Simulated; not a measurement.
# Y2Cd6, a composed functional: a self-consistent calculation at fixed positions

Program: an electronic-structure code (development build), plane waves with its own PAW datasets. The cell is a crystal's, with a point defect. It was generated, and needn't be a real material.

## Input

Lengths are in Å, energies in eV and positions fractional. Keys for the starting density, mixing and convergence are left out.

```yaml
crystal:
  lattice:
    - [3.529794, 5.433344, 0.019106]
    - [3.54142, -5.440882, -0.018964]
    - [-9.7e-05, -0.01695, -4.855841]
  atoms:
    - { symbol: "Y", position: [0.83744, 0.143081, 0.764667] }
    - { symbol: Cd, position: [0.165278, 0.811454, 0.239395] }
    - { symbol: Cd, position: [0.390053, 0.644274, 0.726274] }
    - { symbol: "Y", position: [0.670564, 0.341084, 0.243655] }
    - { symbol: Cd, position: [0.322358, 0.127684, 0.755402] }
    - { symbol: Cd, position: [0.707047, 0.859573, 0.196252] }
    - { symbol: Cd, position: [0.101904, 0.332839, 0.2413] }
    - { symbol: Cd, position: [0.901862, 0.681701, 0.717786] }
kpoints:
  mp_grid: { grid: [3, 3, 4], shift: [0.0, 0.5, 0.5] }
magnetization:
  spin_polarized: false
scf:
  occupations: { method: fermi_dirac }
hamiltonian:
  pseudopotentials: { kind: paw }
  xc: { exchange: { rpbe: 0.4, slater: 0.6 }, correlation: vwn5 }
basis:
  ecutwfc: 420
```

## Result

- Free energy: -56803.7105 eV per cell, -7100.4638 eV per atom (its zero depends on the PAW datasets)
- Energy extrapolated to zero smearing: -56803.6349 eV per cell
- Valence electrons: 142
- k-points at the start of the run: 18
- Spin: not polarised

Electrons near each atom are the smooth valence density's integral over a sphere (radii in Å: Y 1.40, Cd 1.40). The spheres may overlap, only waves up to 11 Å⁻¹ are summed, and the values aren't ionic charges.

| Atom | Electrons |
|---|---|
| Y 1 | 9.06 |
| Cd 2 | 18.75 |
| Cd 3 | 18.69 |
| Y 4 | 8.95 |
| Cd 5 | 18.80 |
| Cd 6 | 18.90 |
| Cd 7 | 18.91 |
| Cd 8 | 18.84 |

Long-wave Fourier components of the smooth valence density, as the integral over the cell of the density times exp(-iG·r), in electrons:

| h k l | d, Å | Re | Im |
|---|---|---|---|
| 0 1 0 | 5.934 | 3.89 | 18.0 |
| 1 0 0 | 5.922 | 12.0 | -10.7 |
| 1 -1 0 | 5.437 | 3.33 | 2.16 |
| 0 0 1 | 4.856 | 3.38 | 0.53 |
| 0 1 1 | 3.765 | 3.64 | -6.25 |
| 1 0 -1 | 3.762 | -7.48 | 19.4 |
| 0 1 -1 | 3.751 | 9.39 | 3.17 |
| 1 0 1 | 3.748 | 5.55 | -12.4 |
| 1 -1 -1 | 3.634 | -15.3 | -2.82 |
| 1 -1 1 | 3.609 | 18.6 | 12.3 |
| 1 1 0 | 3.536 | -12.7 | 2.21 |
| 1 -2 0 | 3.228 | -1.71 | -9.31 |
| 2 -1 0 | 3.223 | -12.1 | -1.18 |
| 0 2 0 | 2.967 | -34.5 | -2.81 |

This state isn't known to be the ground state.
